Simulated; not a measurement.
# O12Ti4Hg4, PBE +U: a self-consistent calculation at fixed positions

Program: an electronic-structure code (development build), plane waves with its own PAW datasets. The cell matches entry 1528887 of the Crystallography Open Database, at 1.010 times its volume per atom.

## Input

Lengths are in Å, energies in eV and positions fractional. Keys for the starting density, mixing and convergence are left out.

```yaml
crystal:
  lattice:
    - [5.39599023, 3.11536891, 9.09950913]
    - [-2.69799512, 1.55768445, 4.54975456]
    - [0.0, -3.11537894, 4.54975456]
  atoms:
    - { symbol: O, position: [0.3325, 0.835, 0.25] }
    - { symbol: O, position: [0.8325, 0.835, 0.25] }
    - { symbol: O, position: [0.125, 0.665, 0.835] }
    - { symbol: O, position: [0.625, 0.665, 0.835] }
    - { symbol: O, position: [0.4175, 0.25, 0.665] }
    - { symbol: O, position: [0.9175, 0.25, 0.665] }
    - { symbol: O, position: [0.375, 0.335, 0.165] }
    - { symbol: O, position: [0.875, 0.335, 0.165] }
    - { symbol: O, position: [0.1675, 0.165, 0.75] }
    - { symbol: O, position: [0.6675, 0.165, 0.75] }
    - { symbol: O, position: [0.0825, 0.75, 0.335] }
    - { symbol: O, position: [0.5825, 0.75, 0.335] }
    - { symbol: Ti, position: [0.0, 0.0, 0.0] }
    - { symbol: Ti, position: [0.5, 0.0, 0.0] }
    - { symbol: Ti, position: [0.25, 0.5, 0.5] }
    - { symbol: Ti, position: [0.75, 0.5, 0.5] }
    - { symbol: Hg, position: [0.125, 0.25, 0.25] }
    - { symbol: Hg, position: [0.625, 0.25, 0.25] }
    - { symbol: Hg, position: [0.375, 0.75, 0.75] }
    - { symbol: Hg, position: [0.875, 0.75, 0.75] }
kpoints:
  mp_grid: { grid: [2, 4, 4], shift: [0.5, 0.0, 0.0] }
magnetization:
  spin_polarized: true
scf:
  occupations: { method: fermi_dirac }
hamiltonian:
  pseudopotentials: { kind: paw }
  xc: pbe
  hubbard:
    projectors: all-electron-ortho-atomic
    sites: [{ species: Ti, l: d, u: 2.81, j: 0.44 }]
basis:
  ecutwfc: 420
```

## Result

- Free energy: -72060.6416 eV per cell, -3603.0321 eV per atom (its zero depends on the PAW datasets)
- Energy extrapolated to zero smearing: -72060.6415 eV per cell
- Valence electrons: 200
- k-points at the start of the run: 10
- Spin: collinear, with every site's spin moment under 0.01 μB

Electrons near each atom are the smooth valence density's integral over a sphere (radii in Å: O 0.95, Ti 1.40, Hg 1.40). The spheres may overlap, only waves up to 11 Å⁻¹ are summed, and the values aren't ionic charges.

| Atom | Electrons |
|---|---|
| O 1 | 5.70 |
| O 2 | 5.70 |
| O 3 | 5.70 |
| O 4 | 5.70 |
| O 5 | 5.70 |
| O 6 | 5.70 |
| O 7 | 5.70 |
| O 8 | 5.70 |
| O 9 | 5.70 |
| O 10 | 5.70 |
| O 11 | 5.70 |
| O 12 | 5.70 |
| Ti 13 | 11.70 |
| Ti 14 | 11.70 |
| Ti 15 | 11.70 |
| Ti 16 | 11.70 |
| Hg 17 | 18.50 |
| Hg 18 | 18.50 |
| Hg 19 | 18.50 |
| Hg 20 | 18.50 |

Long-wave Fourier components of the smooth valence density, as its integral over the cell times exp(-iG·r), in electrons:

| h k l | d, Å | Re | Im |
|---|---|---|---|
| 0 1 1 | 3.856 | -10.8 | 0.00 |
| 2 0 1 | 3.856 | -10.8 | 0.00 |
| 2 1 0 | 3.856 | -10.8 | 0.00 |
| 2 1 2 | 2.756 | 60.5 | 0.00 |
| 2 2 1 | 2.756 | 60.5 | 0.00 |
| 4 1 1 | 2.756 | 60.5 | 0.00 |
| 2 0 -1 | 2.698 | 51.0 | 0.00 |
| 2 -1 0 | 2.698 | 51.0 | 0.00 |
| 0 1 -1 | 2.698 | 51.0 | 0.00 |
| 0 1 2 | 2.321 | -27.5 | 0.00 |
| 0 2 1 | 2.321 | 27.5 | 0.00 |
| 2 2 0 | 2.321 | -27.5 | 0.00 |
| 2 0 2 | 2.321 | 27.5 | 0.00 |
| 4 0 1 | 2.321 | -27.5 | 0.00 |

This state isn't known to be the ground state.
